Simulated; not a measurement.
# YSi5, PBE: a self-consistent calculation at fixed positions

Program: an electronic-structure code (development build), plane waves with its own PAW datasets. The cell is a crystal's, with a point defect. It was generated, and needn't be a real material.

## Input

Lengths are in Å, energies in eV and positions fractional. Keys for the starting density, mixing and convergence are left out.

```yaml
crystal:
  lattice:
    - [5.075995, 0.012335, 0.009702]
    - [0.012335, 5.051329, 0.007615]
    - [0.009702, 0.007615, 5.060576]
  atoms:
    - { symbol: "Y", position: [0.986336, 0.002399, 0.014506] }
    - { symbol: Si, position: [0.49089, 0.48714, 0.198698] }
    - { symbol: Si, position: [0.487412, 0.498318, 0.777474] }
    - { symbol: Si, position: [0.202544, 0.500266, 0.510023] }
    - { symbol: Si, position: [0.495182, 0.209237, 0.496033] }
    - { symbol: Si, position: [0.494082, 0.801266, 0.505402] }
kpoints:
  mp_grid: { grid: [4, 4, 4], shift: [0.0, 0.0, 0.5] }
magnetization:
  spin_polarized: false
scf:
  occupations: { method: fermi_dirac }
  lower_state_search: "off"
hamiltonian:
  pseudopotentials: { kind: paw }
  xc: pbe
basis:
  ecutwfc: 420
```

## Result

- Free energy: -7019.1468 eV per cell, -1169.8578 eV per atom (its zero depends on the PAW datasets)
- Energy extrapolated to zero smearing: -7019.0836 eV per cell
- Valence electrons: 31
- k-points at the start of the run: 32
- Spin: not polarised

Electrons near each atom are the smooth valence density's integral over a sphere (radii in Å: Y 1.40, Si 1.40). The spheres may overlap, only waves up to 11 Å⁻¹ are summed, and the values aren't ionic charges.

| Atom | Electrons |
|---|---|
| Y 1 | 8.59 |
| Si 2 | 4.20 |
| Si 3 | 4.53 |
| Si 4 | 4.38 |
| Si 5 | 4.49 |
| Si 6 | 4.28 |

Long-wave Fourier components of the smooth valence density, as its integral over the cell times exp(-iG·r), in electrons:

| h k l | d, Å | Re | Im |
|---|---|---|---|
| 1 0 0 | 5.076 | -1.81 | -2.32 |
| 0 0 1 | 5.061 | 1.27 | -0.43 |
| 0 1 0 | 5.051 | 1.55 | -0.42 |
| 1 0 1 | 3.591 | 8.34 | 1.55 |
| 1 1 0 | 3.589 | 7.99 | 2.42 |
| 0 1 1 | 3.580 | 5.90 | -0.85 |
| 1 0 -1 | 3.577 | 7.89 | 2.80 |
| 1 -1 0 | 3.572 | 7.95 | 2.19 |
| 0 1 -1 | 3.570 | 6.34 | 0.65 |
| 1 1 1 | 2.934 | 6.30 | -1.02 |
| 1 1 -1 | 2.921 | 6.09 | -0.20 |
| 1 -1 1 | 2.919 | 5.96 | -0.86 |
| 1 -1 -1 | 2.917 | 6.35 | -0.01 |
| 2 0 0 | 2.538 | 6.10 | 0.84 |

This state isn't known to be the ground state.
